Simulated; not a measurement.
# Zr2B2Cl8, PBE: a self-consistent calculation at fixed positions

Program: an electronic-structure code (development build), plane waves with its own PAW datasets. The cell is a known structure type with other elements put in, then strained and with its atoms displaced. It was generated, and needn't be a real material.

## Input

Lengths are in Å, energies in eV and positions fractional. Keys for the starting density, mixing and convergence are left out.

```yaml
crystal:
  lattice:
    - [-4.202152, 4.243106, 3.874312]
    - [4.188683, -4.094978, 3.695836]
    - [4.155777, 4.048604, -3.710712]
  atoms:
    - { symbol: Zr, position: [0.872569, 0.126524, 0.740501] }
    - { symbol: Zr, position: [0.122399, 0.882278, 0.24527] }
    - { symbol: B, position: [0.640935, 0.379702, 0.259995] }
    - { symbol: B, position: [0.345634, 0.600128, 0.735962] }
    - { symbol: Cl, position: [0.238236, 0.178533, 0.059305] }
    - { symbol: Cl, position: [0.195071, 0.623473, 0.927008] }
    - { symbol: Cl, position: [0.610643, 0.213012, 0.426558] }
    - { symbol: Cl, position: [0.176295, 0.255623, 0.560111] }
    - { symbol: Cl, position: [0.749236, 0.799523, 0.948898] }
    - { symbol: Cl, position: [0.81606, 0.759299, 0.442183] }
    - { symbol: Cl, position: [0.366321, 0.776341, 0.563052] }
    - { symbol: Cl, position: [0.802314, 0.368398, 0.080378] }
kpoints:
  mp_grid: { grid: [3, 3, 3], shift: [0.5, 0.5, 0.0] }
magnetization:
  spin_polarized: false
scf:
  occupations: { method: fermi_dirac }
  lower_state_search: "off"
hamiltonian:
  pseudopotentials: { kind: paw }
  xc: pbe
basis:
  ecutwfc: 420
```

## Result

- Free energy: -17319.6082 eV per cell, -1443.3007 eV per atom (its zero depends on the PAW datasets)
- Energy extrapolated to zero smearing: -17319.3876 eV per cell
- Valence electrons: 86
- k-points at the start of the run: 14
- Spin: not polarised

Electrons near each atom are the smooth valence density's integral over a sphere (radii in Å: Zr 1.40, B 1.15, Cl 1.28). The spheres may overlap, only waves up to 11 Å⁻¹ are summed, and the values aren't ionic charges.

| Atom | Electrons |
|---|---|
| Zr 1 | 9.93 |
| Zr 2 | 9.96 |
| B 3 | 2.82 |
| B 4 | 2.83 |
| Cl 5 | 6.26 |
| Cl 6 | 6.31 |
| Cl 7 | 6.38 |
| Cl 8 | 6.34 |
| Cl 9 | 6.25 |
| Cl 10 | 6.28 |
| Cl 11 | 6.31 |
| Cl 12 | 6.30 |

Long-wave Fourier components of the smooth valence density, as its integral over the cell times exp(-iG·r), in electrons:

| h k l | d, Å | Re | Im |
|---|---|---|---|
| 1 -1 0 | 5.912 | 1.76 | 0.26 |
| 0 0 1 | 5.848 | -0.64 | -0.82 |
| 1 0 0 | 5.700 | 11.5 | -0.29 |
| 1 0 -1 | 5.614 | 8.13 | -0.35 |
| 0 1 0 | 5.596 | 8.69 | -0.36 |
| 0 1 -1 | 5.481 | -7.23 | 1.78 |
| 1 -1 -1 | 4.172 | 26.0 | -0.67 |
| 1 -1 1 | 4.143 | -26.0 | -1.69 |
| 1 1 -1 | 3.783 | -0.06 | -1.08 |
| 2 -1 0 | 3.393 | 5.49 | 1.00 |
| 2 -1 -1 | 3.383 | -1.61 | -1.16 |
| 1 0 1 | 3.365 | 3.21 | 0.22 |
| 0 1 1 | 3.351 | -1.82 | -0.45 |
| 1 -2 0 | 3.328 | 5.57 | -2.03 |

This state isn't known to be the ground state.
